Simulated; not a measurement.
# IK, Hartree-Fock: a self-consistent calculation at fixed positions

Program: an electronic-structure code (development build), plane waves with its own PAW datasets. The cell is a known structure type with other elements put in, at an estimated volume. It was generated, and needn't be a real material.

## Input

Lengths are in Å, energies in eV and positions fractional. Keys for the starting density, mixing and convergence are left out.

```yaml
crystal:
  lattice:
    - [4.333259, 0.0, 0.0]
    - [0.0, 4.333259, 0.0]
    - [0.0, 0.0, 4.333259]
  atoms:
    - { symbol: I, position: [0.0, 0.0, 0.0] }
    - { symbol: K, position: [0.5, 0.5, 0.5] }
kpoints:
  mp_grid: { grid: [3, 3, 3], shift: [0, 0, 0] }
magnetization:
  spin_polarized: false
scf:
  occupations: { method: fermi_dirac }
hamiltonian:
  pseudopotentials: { kind: paw }
  xc: hf
basis:
  ecutwfc: 420
```

## Result

The hybrid ran on the mesh above. Its free energy and density were then corrected to a 4×4×4 mesh, by adding the change that a PBE run showed between the two meshes.

- Free energy: -8975.7816 eV per cell, -4487.8908 eV per atom (its zero depends on the PAW datasets)
- Valence electrons: 26
- k-points at the start of the run: 4
- Spin: not polarised

Electrons near each atom are the smooth valence density's integral over a sphere (radii in Å: I 1.40, K 1.40). The spheres may overlap, only waves up to 11 Å⁻¹ are summed, and the values aren't ionic charges.

| Atom | Electrons |
|---|---|
| I 1 | 15.14 |
| K 2 | 7.78 |

Long-wave Fourier components of the smooth valence density, as its integral over the cell times exp(-iG·r), in electrons:

| h k l | d, Å | Re | Im |
|---|---|---|---|
| 0 0 1 | 4.333 | 6.66 | 0.00 |
| 0 1 0 | 4.333 | 6.66 | 0.00 |
| 1 0 0 | 4.333 | 6.66 | 0.00 |
| 0 1 1 | 3.064 | 15.4 | 0.00 |
| 0 1 -1 | 3.064 | 15.4 | 0.00 |
| 1 0 1 | 3.064 | 15.4 | 0.00 |
| 1 0 -1 | 3.064 | 15.4 | 0.00 |
| 1 1 0 | 3.064 | 15.4 | 0.00 |
| 1 -1 0 | 3.064 | 15.4 | 0.00 |
| 1 1 1 | 2.502 | 4.18 | 0.00 |
| 1 1 -1 | 2.502 | 4.18 | 0.00 |
| 1 -1 1 | 2.502 | 4.18 | 0.00 |
| 1 -1 -1 | 2.502 | 4.18 | 0.00 |
| 0 0 2 | 2.167 | 10.5 | 0.00 |

This state isn't known to be the ground state.
